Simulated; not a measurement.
# W4Co2InGe4, PBE: a self-consistent calculation at fixed positions

Program: an electronic-structure code (development build), plane waves with its own PAW datasets. The cell is a known structure type with other elements put in, then strained and with its atoms displaced. It was generated, and needn't be a real material.

## Input

Lengths are in Å, energies in eV and positions fractional. Keys for the starting density, mixing and convergence are left out.

```yaml
crystal:
  lattice:
    - [-0.035291, 3.952438, 0.031417]
    - [7.346044, -2.041458, -0.045748]
    - [1.969411, -0.067474, -6.441519]
  atoms:
    - { symbol: W, position: [0.310903, 0.707663, 0.939886] }
    - { symbol: W, position: [0.654937, 0.287436, 0.079132] }
    - { symbol: W, position: [0.583985, 0.191341, 0.615174] }
    - { symbol: W, position: [0.449656, 0.82836, 0.383792] }
    - { symbol: Co, position: [0.221725, 0.429788, 0.384981] }
    - { symbol: Co, position: [0.779558, 0.576353, 0.615476] }
    - { symbol: In, position: [0.954023, 0.002991, 0.992318] }
    - { symbol: Ge, position: [0.075243, 0.130896, 0.322822] }
    - { symbol: Ge, position: [0.93494, 0.851574, 0.659094] }
    - { symbol: Ge, position: [0.233301, 0.436852, 0.701569] }
    - { symbol: Ge, position: [0.805092, 0.571434, 0.288087] }
kpoints:
  mp_grid: { grid: [5, 3, 3], shift: [0.0, 0.5, 0.0] }
magnetization:
  spin_polarized: false
scf:
  occupations: { method: fermi_dirac }
  lower_state_search: "off"
hamiltonian:
  pseudopotentials: { kind: paw }
  xc: pbe
basis:
  ecutwfc: 420
```

## Result

- Free energy: -74561.7103 eV per cell, -6778.3373 eV per atom (its zero depends on the PAW datasets)
- Energy extrapolated to zero smearing: -74561.5147 eV per cell
- Valence electrons: 159
- k-points at the start of the run: 23
- Spin: not polarised

Electrons near each atom are the smooth valence density's integral over a sphere (radii in Å: W 1.40, Co 1.39, In 1.40, Ge 1.40). The spheres may overlap, only waves up to 11 Å⁻¹ are summed, and the values aren't ionic charges.

| Atom | Electrons |
|---|---|
| W 1 | 12.07 |
| W 2 | 12.13 |
| W 3 | 12.08 |
| W 4 | 12.14 |
| Co 5 | 17.34 |
| Co 6 | 17.51 |
| In 7 | 11.58 |
| Ge 8 | 13.37 |
| Ge 9 | 13.46 |
| Ge 10 | 13.52 |
| Ge 11 | 13.44 |

Long-wave Fourier components of the smooth valence density, as its integral over the cell times exp(-iG·r), in electrons:

| h k l | d, Å | Re | Im |
|---|---|---|---|
| 0 1 0 | 6.999 | -20.0 | 1.13 |
| 0 0 1 | 6.433 | -27.9 | -1.71 |
| 0 1 1 | 5.641 | 6.39 | -2.29 |
| 0 1 -1 | 4.162 | 27.9 | 0.49 |
| 1 -1 0 | 3.815 | 12.9 | 0.09 |
| 1 0 0 | 3.791 | 13.0 | 2.19 |
| 0 2 1 | 3.546 | -17.4 | -4.09 |
| 0 2 0 | 3.499 | 8.99 | -1.18 |
| 1 -1 -1 | 3.429 | -17.4 | 0.77 |
| 1 0 1 | 3.363 | -6.13 | 0.11 |
| 0 1 2 | 3.319 | 6.81 | 4.38 |
| 0 0 2 | 3.216 | -4.41 | -2.76 |
| 1 0 -1 | 3.176 | 2.44 | 1.29 |
| 1 -1 1 | 3.152 | -2.09 | 3.07 |

This state isn't known to be the ground state.
